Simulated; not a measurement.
# Be4Cu4, a composed functional: a self-consistent calculation at fixed positions

Program: an electronic-structure code (development build), plane waves with its own PAW datasets. The cell is strained, with displaced atoms. It was generated, and needn't be a real material.

## Input

Lengths are in Å, energies in eV and positions fractional. Keys for the starting density, mixing and convergence are left out.

```yaml
crystal:
  lattice:
    - [2.771744, 0.024752, -2.77019]
    - [0.049157, 5.381997, -0.000348]
    - [2.711122, 0.024404, 2.709567]
  atoms:
    - { symbol: Be, position: [0.025929, 0.012192, 0.998516] }
    - { symbol: Be, position: [0.996326, 0.494849, 0.998526] }
    - { symbol: Be, position: [0.505762, 0.992438, 0.516445] }
    - { symbol: Be, position: [0.508063, 0.494276, 0.527003] }
    - { symbol: Cu, position: [0.010009, 0.251963, 0.498601] }
    - { symbol: Cu, position: [0.999232, 0.750718, 0.497461] }
    - { symbol: Cu, position: [0.493726, 0.250691, 0.008797] }
    - { symbol: Cu, position: [0.492742, 0.742168, 0.007751] }
kpoints:
  mp_grid: { grid: [3, 2, 3], shift: [0, 0, 0] }
magnetization:
  spin_polarized: false
scf:
  occupations: { method: gaussian, width: 0.2358 }
hamiltonian:
  pseudopotentials: { kind: paw }
  xc:
    exchange: hjs_pbesol
    correlation: pbesol
    exx: { coeff: 0.349, omega: 0.183 }
basis:
  ecutwfc: 420
```

## Result

The hybrid ran on the mesh above. Its free energy and density were then corrected to a 5×4×5 mesh, by adding the change that a PBEsol run showed between the two meshes.

- Free energy: -26774.7088 eV per cell, -3346.8386 eV per atom (its zero depends on the PAW datasets)
- Valence electrons: 84
- k-points at the start of the run: 10
- Spin: not polarised

Electrons near each atom are the smooth valence density's integral over a sphere (radii in Å: Be 1.31, Cu 1.40). The spheres may overlap, only waves up to 11 Å⁻¹ are summed, and the values aren't ionic charges.

| Atom | Electrons |
|---|---|
| Be 1 | 2.05 |
| Be 2 | 2.06 |
| Be 3 | 2.03 |
| Be 4 | 2.07 |
| Cu 5 | 19.01 |
| Cu 6 | 18.95 |
| Cu 7 | 19.01 |
| Cu 8 | 18.96 |

Long-wave Fourier components of the smooth valence density, as the integral over the cell of the density times exp(-iG·r), in electrons:

| h k l | d, Å | Re | Im |
|---|---|---|---|
| 0 1 0 | 5.381 | -1.08 | -0.17 |
| 1 0 0 | 3.918 | -0.01 | -2.37 |
| 0 0 1 | 3.833 | -0.02 | -1.78 |
| 1 1 0 | 3.187 | -0.26 | -0.13 |
| 1 -1 0 | 3.148 | 1.61 | -0.06 |
| 0 1 1 | 3.141 | -0.68 | -0.10 |
| 0 1 -1 | 3.103 | -0.70 | -0.09 |
| 1 0 1 | 2.741 | -54.3 | 0.48 |
| 1 0 -1 | 2.739 | -54.2 | -1.48 |
| 0 2 0 | 2.691 | -53.9 | -0.74 |
| 1 1 1 | 2.460 | 1.96 | -0.09 |
| 1 -1 -1 | 2.441 | 0.01 | 0.04 |
| 1 1 -1 | 2.441 | 1.57 | -0.08 |
| 1 -1 1 | 2.425 | -0.34 | 0.00 |

This state isn't known to be the ground state.
